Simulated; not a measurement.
# Na2Se2Ge2, PBEsol with spin-orbit coupling: a self-consistent calculation at fixed positions

Program: an electronic-structure code (development build), plane waves with its own PAW datasets. The cell is a known structure type with other elements put in, at an estimated volume. It was generated, and needn't be a real material.

## Input

Lengths are in Å, energies in eV and positions fractional. Keys for the starting density, mixing and convergence are left out.

```yaml
crystal:
  lattice:
    - [3.752584, 0.0, 0.0]
    - [0.0, 3.752584, 0.0]
    - [0.0, 0.0, 8.374966]
  atoms:
    - { symbol: Na, position: [0.0, 0.5, 0.263] }
    - { symbol: Na, position: [0.5, 0.0, 0.737] }
    - { symbol: Se, position: [0.0, 0.5, 0.62] }
    - { symbol: Se, position: [0.5, 0.0, 0.38] }
    - { symbol: Ge, position: [0.0, 0.0, 0.0] }
    - { symbol: Ge, position: [0.5, 0.5, 0.0] }
kpoints:
  mp_grid: { grid: [5, 5, 2], shift: [0.0, 0.0, 0.5] }
magnetization:
  noncollinear: true
  spin_orbit: true
scf:
  occupations: { method: fermi_dirac, width: 0.0329 }
hamiltonian:
  pseudopotentials: { kind: paw_fr }
  xc: pbesol
basis:
  ecutwfc: 420
```

## Result

- Free energy: -22307.4488 eV per cell, -3717.9081 eV per atom (its zero depends on the PAW datasets)
- Energy extrapolated to zero smearing: -22307.4322 eV per cell
- Valence electrons: 78
- k-points at the start of the run: 6
- Spin: spinor wavefunctions, with every site's spin moment under 0.01 μB

Electrons near each atom are the smooth valence density's integral over a sphere (radii in Å: Na 1.40, Se 1.40, Ge 1.40). The spheres may overlap, only waves up to 11 Å⁻¹ are summed, and the values aren't ionic charges.

| Atom | Electrons |
|---|---|
| Na 1 | 8.50 |
| Na 2 | 8.50 |
| Se 3 | 14.80 |
| Se 4 | 14.80 |
| Ge 5 | 12.87 |
| Ge 6 | 12.87 |

Long-wave Fourier components of the smooth valence density, as its integral over the cell times exp(-iG·r), in electrons:

| h k l | d, Å | Re | Im |
|---|---|---|---|
| 0 0 1 | 8.375 | 2.85 | 0.00 |
| 0 0 2 | 4.188 | 9.35 | 0.00 |
| 0 1 1 | 3.425 | 0.00 | -2.18 |
| 0 1 -1 | 3.425 | 0.00 | 2.18 |
| 1 0 1 | 3.425 | 0.00 | 2.18 |
| 1 0 -1 | 3.425 | 0.00 | -2.18 |
| 0 1 2 | 2.795 | 0.00 | 18.5 |
| 0 1 -2 | 2.795 | 0.00 | -18.5 |
| 1 0 2 | 2.795 | 0.00 | -18.5 |
| 1 0 -2 | 2.795 | 0.00 | 18.5 |
| 0 0 3 | 2.792 | 35.0 | 0.00 |
| 1 1 0 | 2.654 | -14.6 | 0.00 |
| 1 -1 0 | 2.654 | -14.6 | 0.00 |
| 1 1 1 | 2.530 | 32.1 | 0.00 |

This state isn't known to be the ground state.
